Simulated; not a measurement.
# SmCl2, PBE: a self-consistent calculation at fixed positions

Program: an electronic-structure code (development build), plane waves with its own PAW datasets. The cell is a known structure type with other elements put in, at an estimated volume. It was generated, and needn't be a real material.

## Input

Lengths are in Å, energies in eV and positions fractional. Keys for the starting density, mixing and convergence are left out.

```yaml
crystal:
  lattice:
    - [0.0, 3.40499403, 3.40499403]
    - [3.40499403, 0.0, 3.40499403]
    - [3.40499403, 3.40499403, 0.0]
  atoms:
    - { symbol: Sm, position: [0.0, 0.0, 0.0], spin: 6.0 }
    - { symbol: Cl, position: [0.25, 0.25, 0.25] }
    - { symbol: Cl, position: [0.75, 0.75, 0.75] }
kpoints:
  mp_grid: { grid: [5, 5, 5], shift: [0.0, 0.0, 0.0] }
magnetization:
  spin_polarized: true
scf:
  occupations: { method: gaussian, width: 0.0374 }
hamiltonian:
  pseudopotentials: { kind: paw }
  xc: pbe
basis:
  ecutwfc: 420
```

## Result

- Free energy: -10410.4908 eV per cell, -3470.1636 eV per atom (its zero depends on the PAW datasets)
- Energy extrapolated to zero smearing: -10410.4908 eV per cell
- Valence electrons: 30
- k-points at the start of the run: 10
- Spin: collinear
- Total spin moment of the cell: about 6.0 μB

Electrons near each atom are the smooth valence density's integral over a sphere (radii in Å: Sm 1.40, Cl 1.28). The spheres may overlap, only waves up to 11 Å⁻¹ are summed, and the values aren't ionic charges. The spin moments are the program's own, from other spheres that don't overlap.

| Atom | Electrons | Spin moment, μB |
|---|---|---|
| Sm 1 | 13.77 | 5.83 |
| Cl 2 | 6.28 | -0.01 |
| Cl 3 | 6.28 | -0.01 |

Long-wave Fourier components of the smooth valence density, as the integral over the cell of the density times exp(-iG·r), in electrons:

| h k l | d, Å | Re | Im |
|---|---|---|---|
| 0 0 1 | 3.932 | 10.9 | 0.00 |
| 0 1 0 | 3.932 | 10.9 | 0.00 |
| 1 0 0 | 3.932 | 10.9 | 0.00 |
| 1 1 1 | 3.932 | 10.9 | 0.00 |
| 0 1 1 | 3.405 | 1.52 | 0.00 |
| 1 0 1 | 3.405 | 1.52 | 0.00 |
| 1 1 0 | 3.405 | 1.52 | 0.00 |
| 0 1 -1 | 2.408 | 11.8 | 0.00 |
| 1 0 -1 | 2.408 | 11.8 | 0.00 |
| 1 1 2 | 2.408 | 11.8 | 0.00 |
| 1 -1 0 | 2.408 | 11.8 | 0.00 |
| 1 2 1 | 2.408 | 11.8 | 0.00 |
| 2 1 1 | 2.408 | 11.8 | 0.00 |
| 0 1 2 | 2.053 | 5.53 | 0.00 |

This state isn't known to be the ground state. An open f shell has many self-consistent states, and a run often ends in a higher one.
